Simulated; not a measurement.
# Li2O8As2Ni2, a composed functional: a self-consistent calculation at fixed positions

Program: an electronic-structure code (development build), plane waves with its own PAW datasets. The cell is a known structure type with other elements put in, at an estimated volume. It was generated, and needn't be a real material.

## Input

Lengths are in Å, energies in eV and positions fractional. Keys for the starting density, mixing and convergence are left out.

```yaml
crystal:
  lattice:
    - [2.73415536, 4.1472622, 0.0]
    - [2.73415536, -4.1472622, 0.0]
    - [0.0, 0.0, -6.25018385]
  atoms:
    - { symbol: Li, position: [0.675, 0.325, 0.75] }
    - { symbol: Li, position: [0.325, 0.675, 0.25] }
    - { symbol: O, position: [0.246, 0.754, 0.956] }
    - { symbol: O, position: [0.754, 0.246, 0.456] }
    - { symbol: O, position: [0.754, 0.246, 0.044] }
    - { symbol: O, position: [0.246, 0.754, 0.544] }
    - { symbol: As, position: [0.3504, 0.6496, 0.75] }
    - { symbol: As, position: [0.6496, 0.3504, 0.25] }
    - { symbol: O, position: [0.693, 0.761, 0.75] }
    - { symbol: O, position: [0.307, 0.239, 0.25] }
    - { symbol: O, position: [0.761, 0.693, 0.25] }
    - { symbol: O, position: [0.239, 0.307, 0.75] }
    - { symbol: Ni, position: [0.0, 0.0, 0.0] }
    - { symbol: Ni, position: [0.0, 0.0, 0.5] }
kpoints:
  mp_grid: { grid: [4, 4, 3], shift: [0.0, 0.0, 0.0] }
magnetization:
  spin_polarized: false
scf:
  occupations: { method: fermi_dirac }
  lower_state_search: "off"
hamiltonian:
  pseudopotentials: { kind: paw }
  xc:
    exchange: { pbe: { weight: 1.0, kappa: 0.595, mu: 0.1541 } }
    correlation: lyp
total_charge: 2
basis:
  ecutwfc: 420
```

## Result

- Free energy: -26179.6890 eV per cell, -1869.9778 eV per atom (its zero depends on the PAW datasets)
- Energy extrapolated to zero smearing: -26179.5439 eV per cell
- Valence electrons: 118
- k-points at the start of the run: 14
- Spin: not polarised

Electrons near each atom are the smooth valence density's integral over a sphere (radii in Å: Li 1.40, O 0.95, As 1.40, Ni 1.38). The spheres may overlap, only waves up to 11 Å⁻¹ are summed, and the values aren't ionic charges.

| Atom | Electrons |
|---|---|
| Li 1 | 3.26 |
| Li 2 | 3.26 |
| O 3 | 5.89 |
| O 4 | 5.89 |
| O 5 | 5.89 |
| O 6 | 5.89 |
| As 7 | 18.94 |
| As 8 | 18.94 |
| O 9 | 5.85 |
| O 10 | 5.85 |
| O 11 | 5.85 |
| O 12 | 5.85 |
| Ni 13 | 17.12 |
| Ni 14 | 17.12 |

Long-wave Fourier components of the smooth valence density, as its integral over the cell times exp(-iG·r), in electrons:

| h k l | d, Å | Re | Im |
|---|---|---|---|
| 0 1 0 | 4.565 | 12.3 | 0.00 |
| 1 0 0 | 4.565 | 12.3 | 0.00 |
| 1 -1 0 | 4.147 | 18.4 | 0.00 |
| 0 1 1 | 3.687 | -20.0 | 0.00 |
| 0 1 -1 | 3.687 | 20.0 | 0.00 |
| 1 0 1 | 3.687 | 20.0 | 0.00 |
| 1 0 -1 | 3.687 | -20.0 | 0.00 |
| 1 -1 1 | 3.456 | -24.6 | 0.00 |
| 1 -1 -1 | 3.456 | 24.6 | 0.00 |
| 0 0 2 | 3.125 | 0.82 | 0.00 |
| 1 1 0 | 2.734 | 48.2 | 0.00 |
| 0 1 2 | 2.579 | 39.5 | 0.00 |
| 0 1 -2 | 2.579 | 39.5 | 0.00 |
| 1 0 2 | 2.579 | 39.5 | 0.00 |

This state isn't known to be the ground state.
